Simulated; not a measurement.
# Ge4Zr2Be4, r2SCAN: a self-consistent calculation at fixed positions

Program: an electronic-structure code (development build), plane waves with its own PAW datasets. The cell is a known structure type with other elements put in, at an estimated volume, with no exact symmetry. It was generated, and needn't be a real material.

## Input

Lengths are in Å, energies in eV and positions fractional. Keys for the starting density, mixing and convergence are left out.

```yaml
crystal:
  lattice:
    - [3.99135208, -0.00529573, 0.00587673]
    - [-0.00529573, 3.9712948, 0.00745908]
    - [0.01450086, 0.01840622, 9.86226825]
  atoms:
    - { symbol: Ge, position: [0.276382, 0.254817, 0.370499] }
    - { symbol: Ge, position: [0.765816, 0.704751, 0.665539] }
    - { symbol: Zr, position: [0.27165, 0.223148, 0.730948] }
    - { symbol: Zr, position: [0.775014, 0.732152, 0.256968] }
    - { symbol: Be, position: [0.263731, 0.297889, 0.070543] }
    - { symbol: Be, position: [0.731934, 0.715984, 0.885859] }
    - { symbol: Ge, position: [0.760975, 0.270371, 0.984415] }
    - { symbol: Ge, position: [0.202819, 0.761112, 0.984247] }
    - { symbol: Be, position: [0.759412, 0.245656, 0.503624] }
    - { symbol: Be, position: [0.210187, 0.790273, 0.512992] }
kpoints:
  mp_grid: { grid: [5, 5, 2], shift: [0.0, 0.5, 0.0] }
magnetization:
  spin_polarized: false
scf:
  occupations: { method: fermi_dirac }
  lower_state_search: "off"
hamiltonian:
  pseudopotentials: { kind: paw }
  xc: r2scan
basis:
  ecutwfc: 500
```

## Result

- Free energy: -25973.1404 eV per cell, -2597.3140 eV per atom (its zero depends on the PAW datasets)
- Energy extrapolated to zero smearing: -25973.0527 eV per cell
- Valence electrons: 88
- k-points at the start of the run: 26
- Spin: not polarised

Electrons near each atom are the smooth valence density's integral over a sphere (radii in Å: Ge 1.40, Zr 1.40, Be 1.31). The spheres may overlap, only waves up to 11 Å⁻¹ are summed, and the values aren't ionic charges.

| Atom | Electrons |
|---|---|
| Ge 1 | 13.08 |
| Ge 2 | 13.24 |
| Zr 3 | 9.89 |
| Zr 4 | 9.73 |
| Be 5 | 2.39 |
| Be 6 | 2.60 |
| Ge 7 | 13.41 |
| Ge 8 | 13.40 |
| Be 9 | 1.79 |
| Be 10 | 1.81 |

Long-wave Fourier components of the smooth valence density, as its integral over the cell times exp(-iG·r), in electrons:

| h k l | d, Å | Re | Im |
|---|---|---|---|
| 0 0 1 | 9.862 | 8.28 | 5.00 |
| 0 0 2 | 4.931 | 3.00 | 4.89 |
| 1 0 0 | 3.991 | 3.56 | 0.54 |
| 0 1 0 | 3.971 | -3.95 | -0.31 |
| 1 0 1 | 3.704 | 0.42 | 3.16 |
| 1 0 -1 | 3.696 | 8.00 | 2.25 |
| 0 1 1 | 3.689 | -3.28 | 2.30 |
| 0 1 -1 | 3.679 | 3.98 | 3.07 |
| 0 0 3 | 3.287 | 39.2 | 0.04 |
| 1 0 2 | 3.107 | 18.1 | -5.81 |
| 0 1 2 | 3.099 | 15.5 | -2.89 |
| 1 0 -2 | 3.098 | -11.9 | -2.71 |
| 0 1 -2 | 3.087 | -14.5 | -6.21 |
| 1 -1 0 | 2.819 | 10.4 | -12.0 |

This state isn't known to be the ground state.
